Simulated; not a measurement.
# BaMoP2O8, r2SCAN: a self-consistent calculation at fixed positions

Program: an electronic-structure code (development build), plane waves with its own PAW datasets. The cell is strained, with displaced atoms. It was generated, and needn't be a real material.

## Input

Lengths are in Å, energies in eV and positions fractional. Keys for the starting density, mixing and convergence are left out.

```yaml
crystal:
  lattice:
    - [4.076935, 2.591195, -0.004121]
    - [4.095555, -2.620175, 0.000546]
    - [0.651378, 0.004592, -7.746744]
  atoms:
    - { symbol: Ba, position: [0.010791, 0.980698, 0.006701] }
    - { symbol: Mo, position: [0.99303, 0.984349, 0.47945] }
    - { symbol: P, position: [0.64186, 0.635488, 0.705813] }
    - { symbol: P, position: [0.375733, 0.351944, 0.284317] }
    - { symbol: O, position: [0.26674, 0.763499, 0.696592] }
    - { symbol: O, position: [0.217164, 0.717526, 0.332171] }
    - { symbol: O, position: [0.717122, 0.232146, 0.29374] }
    - { symbol: O, position: [0.782079, 0.261946, 0.682543] }
    - { symbol: O, position: [0.76134, 0.785268, 0.559297] }
    - { symbol: O, position: [0.235966, 0.235647, 0.446867] }
    - { symbol: O, position: [0.686464, 0.689348, 0.881728] }
    - { symbol: O, position: [0.326469, 0.290173, 0.105762] }
kpoints:
  mp_grid: { grid: [4, 4, 3], shift: [0.0, 0.5, 0.0] }
magnetization:
  spin_polarized: false
scf:
  occupations: { method: fermi_dirac }
  lower_state_search: "off"
hamiltonian:
  pseudopotentials: { kind: paw }
  xc: r2scan
basis:
  ecutwfc: 500
```

## Result

- Free energy: -17006.2581 eV per cell, -1417.1882 eV per atom (its zero depends on the PAW datasets)
- Energy extrapolated to zero smearing: -17006.1534 eV per cell
- Valence electrons: 82
- k-points at the start of the run: 24
- Spin: not polarised

Electrons near each atom are the smooth valence density's integral over a sphere (radii in Å: Ba 1.40, Mo 1.40, P 1.39, O 0.95). The spheres may overlap, only waves up to 11 Å⁻¹ are summed, and the values aren't ionic charges.

| Atom | Electrons |
|---|---|
| Ba 1 | 7.33 |
| Mo 2 | 13.79 |
| P 3 | 9.18 |
| P 4 | 9.41 |
| O 5 | 5.83 |
| O 6 | 6.02 |
| O 7 | 6.03 |
| O 8 | 5.84 |
| O 9 | 6.07 |
| O 10 | 5.92 |
| O 11 | 5.98 |
| O 12 | 5.92 |

Long-wave Fourier components of the smooth valence density, as the integral over the cell of the density times exp(-iG·r), in electrons:

| h k l | d, Å | Re | Im |
|---|---|---|---|
| 0 0 1 | 7.746 | -16.9 | -1.14 |
| 0 1 0 | 4.404 | 10.2 | 1.04 |
| 1 0 0 | 4.375 | 8.87 | 0.33 |
| 1 1 0 | 4.072 | 16.1 | 3.34 |
| 0 1 1 | 3.903 | -21.1 | -2.67 |
| 1 0 1 | 3.888 | -20.2 | -0.77 |
| 0 0 2 | 3.873 | 4.94 | 1.59 |
| 0 1 -1 | 3.758 | 6.65 | 0.16 |
| 1 1 1 | 3.736 | 5.87 | -3.05 |
| 1 0 -1 | 3.735 | 3.77 | 0.49 |
| 1 1 -1 | 3.485 | -20.2 | -0.77 |
| 0 1 2 | 2.974 | 8.85 | 1.67 |
| 1 0 2 | 2.970 | 12.8 | 0.24 |
| 1 1 2 | 2.932 | -6.68 | 2.85 |

This state isn't known to be the ground state.
